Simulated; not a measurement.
# Mo3Li4S8, r2SCAN: a self-consistent calculation at fixed positions

Program: an electronic-structure code (development build), plane waves with its own PAW datasets. The cell is a crystal's, with a point defect. It was generated, and needn't be a real material.

## Input

Lengths are in Å, energies in eV and positions fractional. Keys for the starting density, mixing and convergence are left out.

```yaml
crystal:
  lattice:
    - [4.002037, 5.534195, 0.388359]
    - [-3.038524, 5.287404, 0.135303]
    - [0.337856, 0.517581, 6.47423]
  atoms:
    - { symbol: Mo, position: [0.520338, 0.247746, 0.519158] }
    - { symbol: Li, position: [0.070352, 0.691713, 0.018954] }
    - { symbol: Li, position: [0.978839, 0.288596, 0.971749] }
    - { symbol: Mo, position: [0.901046, 0.820787, 0.498615] }
    - { symbol: Mo, position: [0.109983, 0.185989, 0.514869] }
    - { symbol: S, position: [0.14109, 0.437376, 0.758688] }
    - { symbol: S, position: [0.908621, 0.569757, 0.241865] }
    - { symbol: S, position: [0.687281, 0.857909, 0.802704] }
    - { symbol: S, position: [0.341222, 0.078674, 0.212037] }
    - { symbol: S, position: [0.132567, 0.914937, 0.789273] }
    - { symbol: S, position: [0.898993, 0.098603, 0.249214] }
    - { symbol: S, position: [0.704958, 0.355715, 0.743571] }
    - { symbol: S, position: [0.341179, 0.593642, 0.247519] }
    - { symbol: Li, position: [0.55041, 0.189024, 0.977671] }
    - { symbol: Li, position: [0.456423, 0.827284, 0.981018] }
kpoints:
  mp_grid: { grid: [3, 3, 3], shift: [0.0, 0.0, 0.0] }
magnetization:
  spin_polarized: false
scf:
  occupations: { method: fermi_dirac }
  lower_state_search: "off"
hamiltonian:
  pseudopotentials: { kind: paw }
  xc: r2scan
basis:
  ecutwfc: 500
```

## Result

- Free energy: -22975.9054 eV per cell, -1531.7270 eV per atom (its zero depends on the PAW datasets)
- Energy extrapolated to zero smearing: -22975.8021 eV per cell
- Valence electrons: 102
- k-points at the start of the run: 14
- Spin: not polarised

Electrons near each atom are the smooth valence density's integral over a sphere (radii in Å: Mo 1.40, Li 1.40, S 1.32). The spheres may overlap, only waves up to 11 Å⁻¹ are summed, and the values aren't ionic charges.

| Atom | Electrons |
|---|---|
| Mo 1 | 12.36 |
| Li 2 | 3.92 |
| Li 3 | 3.62 |
| Mo 4 | 12.75 |
| Mo 5 | 12.68 |
| S 6 | 5.52 |
| S 7 | 5.46 |
| S 8 | 5.60 |
| S 9 | 5.48 |
| S 10 | 5.46 |
| S 11 | 5.51 |
| S 12 | 5.42 |
| S 13 | 5.22 |
| Li 14 | 3.45 |
| Li 15 | 3.91 |

Long-wave Fourier components of the smooth valence density, as its integral over the cell times exp(-iG·r), in electrons:

| h k l | d, Å | Re | Im |
|---|---|---|---|
| 0 0 1 | 6.429 | -21.2 | 3.00 |
| 1 0 0 | 6.177 | 12.8 | -0.67 |
| 0 1 0 | 5.561 | 9.70 | -11.5 |
| 1 1 0 | 5.356 | -4.25 | 11.0 |
| 1 0 1 | 4.794 | -9.82 | -2.77 |
| 1 1 1 | 4.386 | 0.51 | -10.8 |
| 0 1 1 | 4.213 | -3.26 | 11.6 |
| 0 1 -1 | 4.199 | -8.14 | 10.6 |
| 1 0 -1 | 4.178 | -2.77 | -1.23 |
| 1 1 -1 | 3.888 | 1.69 | -9.48 |
| 1 -1 0 | 3.487 | 7.67 | -7.81 |
| 2 1 0 | 3.337 | -13.5 | -6.91 |
| 0 0 2 | 3.214 | 9.29 | -0.53 |
| 1 -1 1 | 3.167 | -16.9 | 8.46 |

This state isn't known to be the ground state.
